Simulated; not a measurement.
# Tl4Pb2Zn2S8, PBE: a self-consistent calculation at fixed positions

Program: an electronic-structure code (development build), plane waves with its own PAW datasets. The cell is a known structure type with other elements put in, at an estimated volume. It was generated, and needn't be a real material.

## Input

Lengths are in Å, energies in eV and positions fractional. Keys for the starting density, mixing and convergence are left out.

```yaml
crystal:
  lattice:
    - [0.0, 8.043536, 0.0]
    - [7.563643, -4.021768, 0.0]
    - [2.165003, 0.0, -6.194408]
  atoms:
    - { symbol: Tl, position: [0.62371, 0.49846, 0.76947] }
    - { symbol: Tl, position: [0.12525, 0.50154, 0.73053] }
    - { symbol: Tl, position: [0.37629, 0.50154, 0.23053] }
    - { symbol: Tl, position: [0.87475, 0.49846, 0.26947] }
    - { symbol: Pb, position: [0.62321, 0.0, 0.75] }
    - { symbol: Pb, position: [0.37679, 0.0, 0.25] }
    - { symbol: Zn, position: [0.12089, 0.0, 0.75] }
    - { symbol: Zn, position: [0.87911, 0.0, 0.25] }
    - { symbol: S, position: [0.1977, 0.1916, 0.9972] }
    - { symbol: S, position: [0.0061, 0.8084, 0.5028] }
    - { symbol: S, position: [0.8023, 0.8084, 0.0028] }
    - { symbol: S, position: [0.9939, 0.1916, 0.4972] }
    - { symbol: S, position: [0.4434, 0.2138, 0.5362] }
    - { symbol: S, position: [0.2296, 0.7862, 0.9638] }
    - { symbol: S, position: [0.5566, 0.7862, 0.4638] }
    - { symbol: S, position: [0.7704, 0.2138, 0.0362] }
kpoints:
  mp_grid: { grid: [3, 3, 3], shift: [0.0, 0.0, 0.5] }
magnetization:
  spin_polarized: false
scf:
  occupations: { method: fermi_dirac }
  lower_state_search: "off"
hamiltonian:
  pseudopotentials: { kind: paw }
  xc: pbe
basis:
  ecutwfc: 420
```

## Result

- Free energy: -83448.4658 eV per cell, -5215.5291 eV per atom (its zero depends on the PAW datasets)
- Energy extrapolated to zero smearing: -83448.3149 eV per cell
- Valence electrons: 152
- k-points at the start of the run: 10
- Spin: not polarised

Electrons near each atom are the smooth valence density's integral over a sphere (radii in Å: Tl 1.40, Pb 1.40, Zn 1.40, S 1.32). The spheres may overlap, only waves up to 11 Å⁻¹ are summed, and the values aren't ionic charges.

| Atom | Electrons |
|---|---|
| Tl 1 | 11.17 |
| Tl 2 | 11.17 |
| Tl 3 | 11.17 |
| Tl 4 | 11.17 |
| Pb 5 | 11.88 |
| Pb 6 | 11.88 |
| Zn 7 | 11.26 |
| Zn 8 | 11.26 |
| S 9 | 5.21 |
| S 10 | 5.21 |
| S 11 | 5.21 |
| S 12 | 5.21 |
| S 13 | 5.21 |
| S 14 | 5.21 |
| S 15 | 5.21 |
| S 16 | 5.21 |

Long-wave Fourier components of the smooth valence density, as its integral over the cell times exp(-iG·r), in electrons:

| h k l | d, Å | Re | Im |
|---|---|---|---|
| 0 1 0 | 7.140 | 13.3 | 0.00 |
| 1 0 0 | 7.008 | 3.86 | 0.00 |
| 1 -1 0 | 7.008 | 3.86 | 0.00 |
| 1 0 1 | 5.066 | 1.92 | 0.00 |
| 1 -1 -1 | 5.066 | -1.92 | 0.00 |
| 1 0 -1 | 4.308 | -2.70 | 0.00 |
| 1 -1 1 | 4.308 | 2.70 | 0.00 |
| 1 1 0 | 4.096 | 1.17 | 0.00 |
| 1 -2 0 | 4.096 | 1.17 | 0.00 |
| 2 -1 0 | 4.022 | -1.56 | 0.00 |
| 1 1 1 | 3.975 | 3.97 | 0.00 |
| 1 -2 -1 | 3.975 | -3.97 | 0.00 |
| 0 2 0 | 3.570 | 45.7 | 0.00 |
| 2 0 0 | 3.504 | 1.46 | 0.00 |

This state isn't known to be the ground state.
